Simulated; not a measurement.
# Sb2Zn2CrO8, r2SCAN: a self-consistent calculation at fixed positions

Program: an electronic-structure code (development build), plane waves with its own PAW datasets. The cell is a known structure type with other elements put in, at an estimated volume. It was generated, and needn't be a real material.

## Input

Lengths are in Å, energies in eV and positions fractional. Keys for the starting density, mixing and convergence are left out.

```yaml
crystal:
  lattice:
    - [5.20492163, 0.0, 0.0]
    - [0.38916264, 6.8324, 0.0]
    - [-2.03887368, -1.75542432, 4.70696873]
  atoms:
    - { symbol: Sb, position: [0.8647, 0.2761, 0.138] }
    - { symbol: Sb, position: [0.1353, 0.7239, 0.862] }
    - { symbol: Zn, position: [0.2303, 0.1857, 0.7357] }
    - { symbol: Zn, position: [0.7697, 0.8143, 0.2643] }
    - { symbol: Cr, position: [0.5, 0.5, 0.5] }
    - { symbol: O, position: [0.6336, 0.1554, 0.7986] }
    - { symbol: O, position: [0.3664, 0.8446, 0.2014] }
    - { symbol: O, position: [0.1838, 0.3332, 0.129] }
    - { symbol: O, position: [0.8162, 0.6668, 0.871] }
    - { symbol: O, position: [0.733, 0.5045, 0.2921] }
    - { symbol: O, position: [0.267, 0.4955, 0.7079] }
    - { symbol: O, position: [0.9082, 0.1212, 0.3429] }
    - { symbol: O, position: [0.0918, 0.8788, 0.6571] }
kpoints:
  mp_grid: { grid: [4, 3, 4], shift: [0.0, 0.5, 0.5] }
magnetization:
  spin_polarized: false
scf:
  occupations: { method: fermi_dirac }
  lower_state_search: "off"
hamiltonian:
  pseudopotentials: { kind: paw }
  xc: r2scan
basis:
  ecutwfc: 500
```

## Result

- Free energy: -27571.7523 eV per cell, -2120.9040 eV per atom (its zero depends on the PAW datasets)
- Energy extrapolated to zero smearing: -27571.6812 eV per cell
- Valence electrons: 116
- k-points at the start of the run: 24
- Spin: not polarised

Electrons near each atom are the smooth valence density's integral over a sphere (radii in Å: Sb 1.40, Zn 1.40, Cr 1.40, O 0.95). The spheres may overlap, only waves up to 11 Å⁻¹ are summed, and the values aren't ionic charges.

| Atom | Electrons |
|---|---|
| Sb 1 | 15.63 |
| Sb 2 | 15.63 |
| Zn 3 | 11.35 |
| Zn 4 | 11.35 |
| Cr 5 | 13.54 |
| O 6 | 5.89 |
| O 7 | 5.89 |
| O 8 | 5.90 |
| O 9 | 5.90 |
| O 10 | 5.95 |
| O 11 | 5.95 |
| O 12 | 5.91 |
| O 13 | 5.91 |

Long-wave Fourier components of the smooth valence density, as its integral over the cell times exp(-iG·r), in electrons:

| h k l | d, Å | Re | Im |
|---|---|---|---|
| 0 1 0 | 6.402 | -10.5 | 0.00 |
| 1 0 0 | 4.806 | 11.1 | 0.00 |
| 0 0 1 | 4.707 | 3.26 | 0.00 |
| 0 1 -1 | 4.645 | 7.81 | 0.00 |
| 1 0 -1 | 4.272 | -15.7 | 0.00 |
| 1 1 -1 | 4.034 | 10.5 | 0.00 |
| 1 -1 0 | 4.008 | 10.7 | 0.00 |
| 1 1 0 | 3.698 | 10.4 | 0.00 |
| 0 1 1 | 3.284 | 2.60 | 0.00 |
| 0 2 -1 | 3.222 | -49.8 | 0.00 |
| 1 -1 -1 | 3.211 | -39.2 | 0.00 |
| 0 2 0 | 3.201 | -18.0 | 0.00 |
| 1 2 -1 | 2.925 | 15.6 | 0.00 |
| 1 -1 1 | 2.913 | -3.83 | 0.00 |

This state isn't known to be the ground state.
